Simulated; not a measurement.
# Cs2Ni2Cl6, PBE: a self-consistent calculation at fixed positions

Program: an electronic-structure code (development build), plane waves with its own PAW datasets. The cell is strained, with displaced atoms. It was generated, and needn't be a real material.

## Input

Lengths are in Å, energies in eV and positions fractional. Keys for the starting density, mixing and convergence are left out.

```yaml
crystal:
  lattice:
    - [7.139398, 2.3e-05, -0.001213]
    - [-3.569679, 6.185705, 0.001477]
    - [-0.001005, 0.000833, 5.920613]
  atoms:
    - { symbol: Cs, position: [0.342573, 0.683346, 0.776561] }
    - { symbol: Cs, position: [0.657775, 0.328506, 0.256746] }
    - { symbol: Ni, position: [0.991805, 0.986895, 0.98832] }
    - { symbol: Ni, position: [0.981163, 0.941038, 0.488322] }
    - { symbol: Cl, position: [0.151983, 0.287641, 0.25429] }
    - { symbol: Cl, position: [0.855634, 0.138906, 0.797757] }
    - { symbol: Cl, position: [0.734589, 0.884552, 0.300357] }
    - { symbol: Cl, position: [0.889215, 0.706919, 0.731007] }
    - { symbol: Cl, position: [0.141662, 0.821251, 0.200866] }
    - { symbol: Cl, position: [0.218801, 0.094507, 0.805585] }
kpoints:
  mp_grid: { grid: [3, 3, 3], shift: [0.0, 0.0, 0.5] }
magnetization:
  spin_polarized: false
scf:
  occupations: { method: fermi_dirac }
  lower_state_search: "off"
hamiltonian:
  pseudopotentials: { kind: paw }
  xc: pbe
basis:
  ecutwfc: 420
```

## Result

- Free energy: -29504.8740 eV per cell, -2950.4874 eV per atom (its zero depends on the PAW datasets)
- Energy extrapolated to zero smearing: -29504.7118 eV per cell
- Valence electrons: 96
- k-points at the start of the run: 14
- Spin: not polarised

Electrons near each atom are the smooth valence density's integral over a sphere (radii in Å: Cs 1.40, Ni 1.38, Cl 1.28). The spheres may overlap, only waves up to 11 Å⁻¹ are summed, and the values aren't ionic charges.

| Atom | Electrons |
|---|---|
| Cs 1 | 6.69 |
| Cs 2 | 6.69 |
| Ni 3 | 18.72 |
| Ni 4 | 18.21 |
| Cl 5 | 6.23 |
| Cl 6 | 6.32 |
| Cl 7 | 6.49 |
| Cl 8 | 6.44 |
| Cl 9 | 6.28 |
| Cl 10 | 6.89 |

Long-wave Fourier components of the smooth valence density, as its integral over the cell times exp(-iG·r), in electrons:

| h k l | d, Å | Re | Im |
|---|---|---|---|
| 0 1 0 | 6.186 | 39.0 | 8.95 |
| 1 0 0 | 6.184 | 42.0 | 1.88 |
| 1 -1 0 | 6.184 | 36.2 | -4.67 |
| 0 0 1 | 5.921 | 3.64 | -0.26 |
| 0 1 1 | 4.278 | -1.76 | -3.92 |
| 1 -1 -1 | 4.277 | 1.43 | 2.20 |
| 1 0 -1 | 4.277 | -1.37 | -7.73 |
| 0 1 -1 | 4.277 | 7.38 | -7.25 |
| 1 0 1 | 4.276 | 4.40 | -3.18 |
| 1 -1 1 | 4.276 | -3.39 | 2.37 |
| 1 1 0 | 3.571 | 31.2 | 9.42 |
| 1 -2 0 | 3.571 | 26.2 | -6.03 |
| 2 -1 0 | 3.570 | 30.8 | -4.21 |
| 0 2 0 | 3.093 | 12.1 | 11.1 |

This state isn't known to be the ground state.
